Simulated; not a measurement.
# Li2S2O6F2, PBE: a self-consistent calculation at fixed positions

Program: an electronic-structure code (development build), plane waves with its own PAW datasets. The cell is a slab in vacuum. It was generated, and needn't be a real material.

## Input

Lengths are in Å, energies in eV and positions fractional. Keys for the starting density, mixing and convergence are left out.

```yaml
crystal:
  lattice:
    - [4.92378, 0.0, 0.0]
    - [0.025027, -8.470215, 0.0]
    - [0.0, 0.0, 11.06425]
  atoms:
    - { symbol: Li, position: [0.965207, 0.942423, 0.066933] }
    - { symbol: Li, position: [0.006345, 0.424633, 0.157007] }
    - { symbol: S, position: [0.748078, 0.70995, 0.303029] }
    - { symbol: S, position: [0.249837, 0.131599, 0.287122] }
    - { symbol: O, position: [0.768828, 0.258115, 0.039652] }
    - { symbol: O, position: [0.197634, 0.571464, 0.060468] }
    - { symbol: O, position: [0.243282, 0.051232, 0.182488] }
    - { symbol: O, position: [0.770252, 0.826233, 0.163143] }
    - { symbol: F, position: [0.446876, 0.697944, 0.287813] }
    - { symbol: F, position: [0.55799, 0.159319, 0.28543] }
    - { symbol: O, position: [0.815931, 0.563844, 0.283891] }
    - { symbol: O, position: [0.162328, 0.293517, 0.271772] }
kpoints:
  mp_grid: { grid: [4, 2, 1], shift: [0.0, 0.5, 0.0] }
magnetization:
  spin_polarized: false
scf:
  occupations: { method: fermi_dirac }
  lower_state_search: "off"
hamiltonian:
  pseudopotentials: { kind: paw }
  xc: pbe
basis:
  ecutwfc: 420
```

## Result

- Free energy: -7219.4818 eV per cell, -601.6235 eV per atom (its zero depends on the PAW datasets)
- Energy extrapolated to zero smearing: -7219.1595 eV per cell
- Valence electrons: 68
- k-points at the start of the run: 4
- Spin: not polarised

Electrons near each atom are the smooth valence density's integral over a sphere (radii in Å: Li 1.40, S 1.32, O 0.95, F 0.96). The spheres may overlap, only waves up to 11 Å⁻¹ are summed, and the values aren't ionic charges.

| Atom | Electrons |
|---|---|
| Li 1 | 3.14 |
| Li 2 | 3.43 |
| S 3 | 8.75 |
| S 4 | 9.54 |
| O 5 | 5.16 |
| O 6 | 5.19 |
| O 7 | 6.11 |
| O 8 | 5.53 |
| F 9 | 6.89 |
| F 10 | 6.85 |
| O 11 | 6.18 |
| O 12 | 5.95 |

Long-wave Fourier components of the smooth valence density, as its integral over the cell times exp(-iG·r), in electrons:

| h k l | d, Å | Re | Im |
|---|---|---|---|
| 0 0 1 | 11.064 | 12.6 | -53.1 |
| 0 1 0 | 8.470 | -0.59 | -1.77 |
| 0 1 1 | 6.726 | -0.07 | -3.00 |
| 0 1 -1 | 6.726 | 0.02 | -0.57 |
| 0 0 2 | 5.532 | -26.2 | -5.30 |
| 1 0 0 | 4.924 | 0.82 | 1.12 |
| 0 1 2 | 4.632 | -2.32 | -4.70 |
| 0 1 -2 | 4.632 | -4.00 | 2.75 |
| 1 0 1 | 4.498 | 6.99 | 2.78 |
| 1 0 -1 | 4.498 | 7.87 | -1.60 |
| 1 1 0 | 4.262 | -12.7 | -4.71 |
| 1 -1 0 | 4.251 | 2.85 | -0.43 |
| 0 2 0 | 4.235 | -9.67 | -14.8 |
| 1 1 1 | 3.977 | -1.70 | 21.3 |

This state isn't known to be the ground state.
